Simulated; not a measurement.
# SnMn3N, HSE06: a self-consistent calculation at fixed positions

Program: an electronic-structure code (development build), plane waves with its own PAW datasets. The cell matches entry 1009050 of the Crystallography Open Database, at 1.040 times its volume per atom.

## Input

Lengths are in Å, energies in eV and positions fractional. Keys for the starting density, mixing and convergence are left out.

```yaml
crystal:
  lattice:
    - [4.112781, 0.0, 0.0]
    - [0.0, 4.112781, 0.0]
    - [0.0, 0.0, 4.112781]
  atoms:
    - { symbol: Sn, position: [0.0, 0.0, 0.0] }
    - { symbol: Mn, position: [0.0, 0.5, 0.5], spin: 4.5 }
    - { symbol: Mn, position: [0.5, 0.0, 0.5], spin: 4.5 }
    - { symbol: Mn, position: [0.5, 0.5, 0.0], spin: 4.5 }
    - { symbol: "N", position: [0.5, 0.5, 0.5] }
kpoints:
  mp_grid: { grid: [3, 3, 3], shift: [0, 0, 0] }
magnetization:
  spin_polarized: true
scf:
  occupations: { method: fermi_dirac }
hamiltonian:
  pseudopotentials: { kind: paw }
  xc: hse06
basis:
  ecutwfc: 420
```

## Result

The hybrid ran on the mesh above. Its free energy and density were then corrected to a 5×5×5 mesh, by adding the change that a PBE run showed between the two meshes.

- Free energy: -18107.3205 eV per cell, -3621.4641 eV per atom (its zero depends on the PAW datasets)
- Valence electrons: 64
- Spin: collinear
- Total spin moment of the cell: about 4.2 μB

Electrons near each atom are the smooth valence density's integral over a sphere (radii in Å: Sn 1.40, Mn 1.40, N 1.02). The spheres may overlap, only waves up to 11 Å⁻¹ are summed, and the values aren't ionic charges. The spin moments are the program's own, from other spheres that don't overlap.

| Atom | Electrons | Spin moment, μB |
|---|---|---|
| Sn 1 | 12.52 | -0.08 |
| Mn 2 | 14.51 | -3.56 |
| Mn 3 | 14.47 | 3.62 |
| Mn 4 | 14.47 | 3.62 |
| N 5 | 5.06 | -0.02 |

Long-wave Fourier components of the smooth valence density, as its integral over the cell times exp(-iG·r), in electrons:

| h k l | d, Å | Re | Im |
|---|---|---|---|
| 0 0 1 | 4.113 | -5.93 | 0.00 |
| 0 1 0 | 4.113 | -5.93 | 0.00 |
| 1 0 0 | 4.113 | -5.84 | 0.00 |
| 0 1 1 | 2.908 | 1.14 | 0.00 |
| 0 1 -1 | 2.908 | 1.14 | 0.00 |
| 1 0 1 | 2.908 | 1.13 | 0.00 |
| 1 0 -1 | 2.908 | 1.13 | 0.00 |
| 1 1 0 | 2.908 | 1.13 | 0.00 |
| 1 -1 0 | 2.908 | 1.13 | 0.00 |
| 1 1 1 | 2.374 | 30.1 | 0.00 |
| 1 1 -1 | 2.374 | 30.1 | 0.00 |
| 1 -1 1 | 2.374 | 30.1 | 0.00 |
| 1 -1 -1 | 2.374 | 30.1 | 0.00 |
| 0 0 2 | 2.056 | 30.8 | 0.00 |

This state isn't known to be the ground state.
